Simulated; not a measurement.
# Cd2O2Br2, revPBE0: a self-consistent calculation at fixed positions

Program: an electronic-structure code (development build), plane waves with its own PAW datasets. The cell is a known structure type with other elements put in, at an estimated volume. It was generated, and needn't be a real material.

## Input

Lengths are in Å, energies in eV and positions fractional. Keys for the starting density, mixing and convergence are left out.

```yaml
crystal:
  lattice:
    - [3.688537, 0.0, 0.0]
    - [0.0, 3.28953, 0.0]
    - [0.0, 0.0, 7.879022]
  atoms:
    - { symbol: Cd, position: [0.0, 0.5, 0.113] }
    - { symbol: Cd, position: [0.5, 0.0, 0.887] }
    - { symbol: O, position: [0.0, 0.0, 0.98] }
    - { symbol: O, position: [0.5, 0.5, 0.02] }
    - { symbol: Br, position: [0.0, 0.0, 0.336] }
    - { symbol: Br, position: [0.5, 0.5, 0.664] }
kpoints:
  mp_grid: { grid: [3, 4, 2], shift: [0, 0, 0] }
magnetization:
  spin_polarized: false
scf:
  occupations: { method: fermi_dirac }
hamiltonian:
  pseudopotentials: { kind: paw }
  xc: revpbe0
basis:
  ecutwfc: 420
```

## Result

The hybrid ran on the mesh above. Its free energy and density were then corrected to a 5×6×3 mesh, by adding the change that a revPBE run showed between the two meshes.

- Free energy: -23227.9142 eV per cell, -3871.3190 eV per atom (its zero depends on the PAW datasets)
- Valence electrons: 66
- k-points at the start of the run: 12
- Spin: not polarised

Electrons near each atom are the smooth valence density's integral over a sphere (radii in Å: Cd 1.40, O 0.95, Br 1.40). The spheres may overlap, only waves up to 11 Å⁻¹ are summed, and the values aren't ionic charges.

| Atom | Electrons |
|---|---|
| Cd 1 | 19.91 |
| Cd 2 | 19.91 |
| O 3 | 5.92 |
| O 4 | 5.92 |
| Br 5 | 6.25 |
| Br 6 | 6.25 |

Long-wave Fourier components of the smooth valence density, as its integral over the cell times exp(-iG·r), in electrons:

| h k l | d, Å | Re | Im |
|---|---|---|---|
| 0 0 1 | 7.879 | 33.4 | 0.00 |
| 0 0 2 | 3.939 | 10.6 | 0.00 |
| 1 0 1 | 3.341 | 0.00 | -23.3 |
| 1 0 -1 | 3.341 | 0.00 | 23.3 |
| 0 1 1 | 3.036 | 0.00 | 13.7 |
| 0 1 -1 | 3.036 | 0.00 | -13.7 |
| 1 0 2 | 2.692 | 0.00 | -18.7 |
| 1 0 -2 | 2.692 | 0.00 | 18.7 |
| 0 0 3 | 2.626 | -1.17 | 0.00 |
| 0 1 2 | 2.525 | 0.00 | 28.8 |
| 0 1 -2 | 2.525 | 0.00 | -28.8 |
| 1 1 0 | 2.455 | -11.7 | 0.00 |
| 1 -1 0 | 2.455 | -11.7 | 0.00 |
| 1 1 1 | 2.344 | -10.9 | 0.00 |

This state isn't known to be the ground state.
